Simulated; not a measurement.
# Au3CuPtMn3N, r2SCAN +U: a self-consistent calculation at fixed positions

Program: an electronic-structure code (development build), plane waves with its own PAW datasets. The cell is a stack of two films. It was generated, and needn't be a real material.

## Input

Lengths are in Å, energies in eV and positions fractional. Keys for the starting density, mixing and convergence are left out.

```yaml
crystal:
  lattice:
    - [3.971187, 0.01735, -0.005107]
    - [0.01735, 3.944581, -0.029279]
    - [-0.011029, -0.063235, 8.597346]
  atoms:
    - { symbol: Au, position: [0.401779, 0.42043, 0.116322], spin: 0.0 }
    - { symbol: Au, position: [0.889908, 0.93295, 0.116634], spin: 0.0 }
    - { symbol: Au, position: [0.887997, 0.428989, 0.345823], spin: 0.0 }
    - { symbol: Cu, position: [0.390028, 0.925025, 0.347258], spin: 1.0 }
    - { symbol: Pt, position: [0.176392, 0.965197, 0.623637], spin: 0.0 }
    - { symbol: Mn, position: [0.670787, 0.47672, 0.618863], spin: -4.5 }
    - { symbol: Mn, position: [0.173175, 0.477701, 0.850434], spin: 4.5 }
    - { symbol: Mn, position: [0.683139, 0.985732, 0.853765], spin: -4.5 }
    - { symbol: "N", position: [0.677077, 0.47811, 0.855423], spin: 0.0 }
kpoints:
  mp_grid: { grid: [5, 5, 2], shift: [0.5, 0.5, 0.0] }
magnetization:
  spin_polarized: true
scf:
  occupations: { method: fermi_dirac, width: 0.0916 }
hamiltonian:
  pseudopotentials: { kind: paw }
  xc: r2scan
  hubbard:
    projectors: all-electron-ortho-atomic
    sites:
      - { species: Cu, l: d, u_eff: 4.48 }
      - { species: Mn, l: d, u_eff: 2.71 }
basis:
  ecutwfc: 500
```

## Result

- Free energy: -70753.2926 eV per cell, -7861.4770 eV per atom (its zero depends on the PAW datasets)
- Energy extrapolated to zero smearing: -70753.2659 eV per cell
- Valence electrons: 144
- k-points at the start of the run: 26
- Spin: collinear
- Total spin moment of the cell: about -4.5 μB

Electrons near each atom are the smooth valence density's integral over a sphere (radii in Å: Au 1.40, Cu 1.40, Pt 1.40, Mn 1.40, N 1.02). The spheres may overlap, only waves up to 11 Å⁻¹ are summed, and the values aren't ionic charges. The spin moments are the program's own, from other spheres that don't overlap.

| Atom | Electrons | Spin moment, μB |
|---|---|---|
| Au 1 | 18.01 | 0.03 |
| Au 2 | 18.02 | -0.03 |
| Au 3 | 17.92 | -0.03 |
| Cu 4 | 18.49 | -0.01 |
| Pt 5 | 17.06 | -0.11 |
| Mn 6 | 14.31 | -3.85 |
| Mn 7 | 14.71 | 3.60 |
| Mn 8 | 14.77 | -3.57 |
| N 9 | 5.12 | 0.07 |

Long-wave Fourier components of the smooth valence density, as its integral over the cell times exp(-iG·r), in electrons:

| h k l | d, Å | Re | Im |
|---|---|---|---|
| 0 0 1 | 8.597 | 3.36 | -5.55 |
| 0 0 2 | 4.298 | -14.6 | 1.26 |
| 1 0 0 | 3.971 | -3.02 | 2.11 |
| 0 1 0 | 3.944 | -0.49 | 0.23 |
| 1 0 -1 | 3.608 | 2.05 | 3.25 |
| 0 1 -1 | 3.605 | -3.98 | 0.95 |
| 1 0 1 | 3.602 | -2.26 | 5.97 |
| 0 1 1 | 3.565 | -2.93 | -6.79 |
| 0 1 -2 | 2.928 | 0.47 | 1.09 |
| 1 0 -2 | 2.920 | 1.97 | 3.34 |
| 1 0 2 | 2.913 | -1.20 | -1.96 |
| 0 1 2 | 2.885 | -0.76 | -1.66 |
| 0 0 3 | 2.865 | 3.22 | -1.10 |
| 1 1 0 | 2.811 | 3.14 | -5.09 |

This state isn't known to be the ground state.
